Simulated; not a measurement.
# S8P8, r2SCAN: a self-consistent calculation at fixed positions

Program: an electronic-structure code (development build), plane waves with its own PAW datasets. The cell is strained, with displaced atoms. It was generated, and needn't be a real material.

## Input

Lengths are in Å, energies in eV and positions fractional. Keys for the starting density, mixing and convergence are left out.

```yaml
crystal:
  lattice:
    - [4.733138, 4.475567, 0.025187]
    - [4.805058, -4.553243, -0.034848]
    - [1.881041, -0.071874, -8.51606]
  atoms:
    - { symbol: S, position: [0.550204, 0.424503, 0.248413] }
    - { symbol: S, position: [0.411388, 0.5324, 0.769982] }
    - { symbol: P, position: [0.551982, 0.759292, 0.130105] }
    - { symbol: P, position: [0.224433, 0.449932, 0.374199] }
    - { symbol: P, position: [0.503881, 0.216196, 0.863887] }
    - { symbol: P, position: [0.734494, 0.515172, 0.63868] }
    - { symbol: S, position: [0.059346, 0.95553, 0.227244] }
    - { symbol: S, position: [0.956937, 0.03603, 0.767588] }
    - { symbol: S, position: [0.495826, 0.881636, 0.325519] }
    - { symbol: S, position: [0.08513, 0.529528, 0.162969] }
    - { symbol: S, position: [0.526023, 0.088695, 0.630249] }
    - { symbol: S, position: [0.885665, 0.418578, 0.824032] }
    - { symbol: P, position: [0.201483, 0.816812, 0.429562] }
    - { symbol: P, position: [0.197128, 0.779234, 0.070973] }
    - { symbol: P, position: [0.76905, 0.187062, 0.562122] }
    - { symbol: P, position: [0.781252, 0.224688, 0.939559] }
kpoints:
  mp_grid: { grid: [3, 3, 2], shift: [0.5, 0.0, 0.0] }
magnetization:
  spin_polarized: false
scf:
  occupations: { method: gaussian, width: 0.0147 }
  lower_state_search: "off"
hamiltonian:
  pseudopotentials: { kind: paw }
  xc: r2scan
basis:
  ecutwfc: 500
```

## Result

- Free energy: -13312.5293 eV per cell, -832.0331 eV per atom (its zero depends on the PAW datasets)
- Energy extrapolated to zero smearing: -13312.5293 eV per cell
- Valence electrons: 88
- k-points at the start of the run: 10
- Spin: not polarised

Electrons near each atom are the smooth valence density's integral over a sphere (radii in Å: S 1.32, P 1.39). The spheres may overlap, only waves up to 11 Å⁻¹ are summed, and the values aren't ionic charges.

| Atom | Electrons |
|---|---|
| S 1 | 5.27 |
| S 2 | 5.28 |
| P 3 | 4.74 |
| P 4 | 4.48 |
| P 5 | 4.86 |
| P 6 | 4.80 |
| S 7 | 5.57 |
| S 8 | 5.29 |
| S 9 | 5.73 |
| S 10 | 5.80 |
| S 11 | 5.85 |
| S 12 | 6.38 |
| P 13 | 4.73 |
| P 14 | 5.35 |
| P 15 | 5.32 |
| P 16 | 6.03 |

Long-wave Fourier components of the smooth valence density, as its integral over the cell times exp(-iG·r), in electrons:

| h k l | d, Å | Re | Im |
|---|---|---|---|
| 0 0 1 | 8.514 | 1.20 | -0.75 |
| 0 1 0 | 6.523 | -3.02 | -2.63 |
| 1 0 0 | 6.440 | -4.92 | 1.58 |
| 0 1 1 | 5.635 | 12.5 | 0.38 |
| 1 0 1 | 5.522 | -9.69 | 0.07 |
| 1 0 -1 | 4.821 | 17.9 | 0.24 |
| 0 1 -1 | 4.817 | -18.7 | 0.64 |
| 1 1 0 | 4.655 | 14.9 | 1.26 |
| 1 1 1 | 4.517 | 2.33 | 1.88 |
| 1 -1 0 | 4.514 | -11.2 | -0.05 |
| 0 0 2 | 4.257 | -15.4 | -0.40 |
| 1 -1 -1 | 4.010 | -1.23 | 0.88 |
| 1 -1 1 | 3.966 | 1.63 | -0.54 |
| 0 1 2 | 3.861 | 8.57 | -0.93 |

This state isn't known to be the ground state.
